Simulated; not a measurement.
# Ag2Ge2Ca, PBE: a self-consistent calculation at fixed positions

Program: an electronic-structure code (development build), plane waves with its own PAW datasets. The cell matches entry 7209366 of the Crystallography Open Database, at 0.991 times its volume per atom.

## Input

Lengths are in Å, energies in eV and positions fractional. Keys for the starting density, mixing and convergence are left out.

```yaml
crystal:
  lattice:
    - [0.0, 4.316629, 0.0]
    - [4.316629, 0.0, 0.0]
    - [2.158315, 2.158315, -5.448124]
  atoms:
    - { symbol: Ag, position: [0.75, 0.25, 0.5] }
    - { symbol: Ag, position: [0.25, 0.75, 0.5] }
    - { symbol: Ge, position: [0.389, 0.389, 0.222] }
    - { symbol: Ge, position: [0.611, 0.611, 0.778] }
    - { symbol: Ca, position: [0.0, 0.0, 0.0] }
kpoints:
  mp_grid: { grid: [5, 5, 4], shift: [0.5, 0.5, 0.0] }
magnetization:
  spin_polarized: false
scf:
  occupations: { method: methfessel_paxton, width: 0.0647 }
  lower_state_search: "off"
hamiltonian:
  pseudopotentials: { kind: paw }
  xc: pbe
basis:
  ecutwfc: 420
```

## Result

- Free energy: -25589.4708 eV per cell, -5117.8942 eV per atom (its zero depends on the PAW datasets)
- Energy extrapolated to zero smearing: -25589.4704 eV per cell
- Valence electrons: 76
- k-points at the start of the run: 33
- Spin: not polarised

Electrons near each atom are the smooth valence density's integral over a sphere (radii in Å: Ag 1.40, Ge 1.40, Ca 1.40). The spheres may overlap, only waves up to 11 Å⁻¹ are summed, and the values aren't ionic charges.

| Atom | Electrons |
|---|---|
| Ag 1 | 18.17 |
| Ag 2 | 18.17 |
| Ge 3 | 13.09 |
| Ge 4 | 13.09 |
| Ca 5 | 8.41 |

Long-wave Fourier components of the smooth valence density, as its integral over the cell times exp(-iG·r), in electrons:

| h k l | d, Å | Re | Im |
|---|---|---|---|
| 0 0 1 | 5.448 | -20.9 | 0.00 |
| 0 1 0 | 4.013 | -10.2 | 0.00 |
| 0 1 1 | 4.013 | -10.2 | 0.00 |
| 1 0 0 | 4.013 | -10.2 | 0.00 |
| 1 0 1 | 4.013 | -10.2 | 0.00 |
| 1 1 1 | 3.052 | -0.43 | 0.00 |
| 1 -1 0 | 3.052 | -0.43 | 0.00 |
| 0 1 2 | 2.779 | 14.4 | 0.00 |
| 0 1 -1 | 2.779 | 14.4 | 0.00 |
| 1 0 -1 | 2.779 | 14.4 | 0.00 |
| 1 0 2 | 2.779 | 14.4 | 0.00 |
| 0 0 2 | 2.724 | 11.3 | 0.00 |
| 1 1 0 | 2.663 | 31.1 | 0.00 |
| 1 -1 1 | 2.663 | 31.1 | 0.00 |

This state isn't known to be the ground state.
